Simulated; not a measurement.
# Sb4Ni4Ho3, PBE: a self-consistent calculation at fixed positions

Program: an electronic-structure code (development build), plane waves with its own PAW datasets. The cell is a known structure type with other elements put in, then strained and with its atoms displaced. It was generated, and needn't be a real material.

## Input

Lengths are in Å, energies in eV and positions fractional. Keys for the starting density, mixing and convergence are left out.

```yaml
crystal:
  lattice:
    - [-0.015918, 0.076265, 4.508979]
    - [0.045372, -6.899894, -0.121148]
    - [7.504253, 3.364377, -2.220352]
  atoms:
    - { symbol: Sb, position: [0.516364, 0.814118, 0.001641] }
    - { symbol: Sb, position: [0.514503, 0.212153, 0.012117] }
    - { symbol: Ni, position: [0.331185, 0.140463, 0.662883] }
    - { symbol: Ni, position: [0.654199, 0.892917, 0.340676] }
    - { symbol: Ni, position: [0.33178, 0.528483, 0.669088] }
    - { symbol: Ni, position: [0.680758, 0.457992, 0.346446] }
    - { symbol: Ho, position: [0.119803, 0.125777, 0.251494] }
    - { symbol: Ho, position: [0.906881, 0.890899, 0.758186] }
    - { symbol: Ho, position: [0.99235, 0.4777, 0.98862] }
    - { symbol: Sb, position: [0.171425, 0.665808, 0.393885] }
    - { symbol: Sb, position: [0.785182, 0.287532, 0.572191] }
kpoints:
  mp_grid: { grid: [4, 3, 3], shift: [0.5, 0.0, 0.0] }
magnetization:
  spin_polarized: false
scf:
  occupations: { method: fermi_dirac }
  lower_state_search: "off"
hamiltonian:
  pseudopotentials: { kind: paw }
  xc: pbe
basis:
  ecutwfc: 420
```

## Result

- Free energy: -83253.8022 eV per cell, -7568.5275 eV per atom (its zero depends on the PAW datasets)
- Energy extrapolated to zero smearing: -83252.6881 eV per cell
- Valence electrons: 195
- k-points at the start of the run: 18
- Spin: not polarised

Electrons near each atom are the smooth valence density's integral over a sphere (radii in Å: Sb 1.40, Ni 1.38, Ho 1.40). The spheres may overlap, only waves up to 11 Å⁻¹ are summed, and the values aren't ionic charges.

| Atom | Electrons |
|---|---|
| Sb 1 | 13.34 |
| Sb 2 | 13.38 |
| Ni 3 | 17.41 |
| Ni 4 | 17.42 |
| Ni 5 | 17.45 |
| Ni 6 | 17.64 |
| Ho 7 | 18.96 |
| Ho 8 | 18.91 |
| Ho 9 | 19.00 |
| Sb 10 | 13.16 |
| Sb 11 | 13.25 |

Long-wave Fourier components of the smooth valence density, as its integral over the cell times exp(-iG·r), in electrons:

| h k l | d, Å | Re | Im |
|---|---|---|---|
| 0 0 1 | 7.518 | -12.0 | -1.20 |
| 0 1 0 | 6.299 | -1.32 | -10.0 |
| 0 1 -1 | 6.239 | 2.38 | 2.83 |
| 1 0 -1 | 4.325 | -10.3 | -1.07 |
| 1 0 0 | 4.309 | -3.08 | 1.68 |
| 0 1 1 | 4.079 | 3.23 | 1.16 |
| 0 1 -2 | 4.030 | 0.77 | -0.90 |
| 1 -1 0 | 3.834 | 1.90 | 1.15 |
| 0 0 2 | 3.759 | -12.2 | 5.83 |
| 1 1 -1 | 3.715 | 6.34 | -7.60 |
| 0 2 -1 | 3.448 | -0.99 | 8.05 |
| 1 -1 -1 | 3.433 | -12.1 | -4.74 |
| 1 -1 1 | 3.398 | -8.87 | 8.61 |
| 1 0 -2 | 3.362 | 16.9 | 4.01 |

This state isn't known to be the ground state.
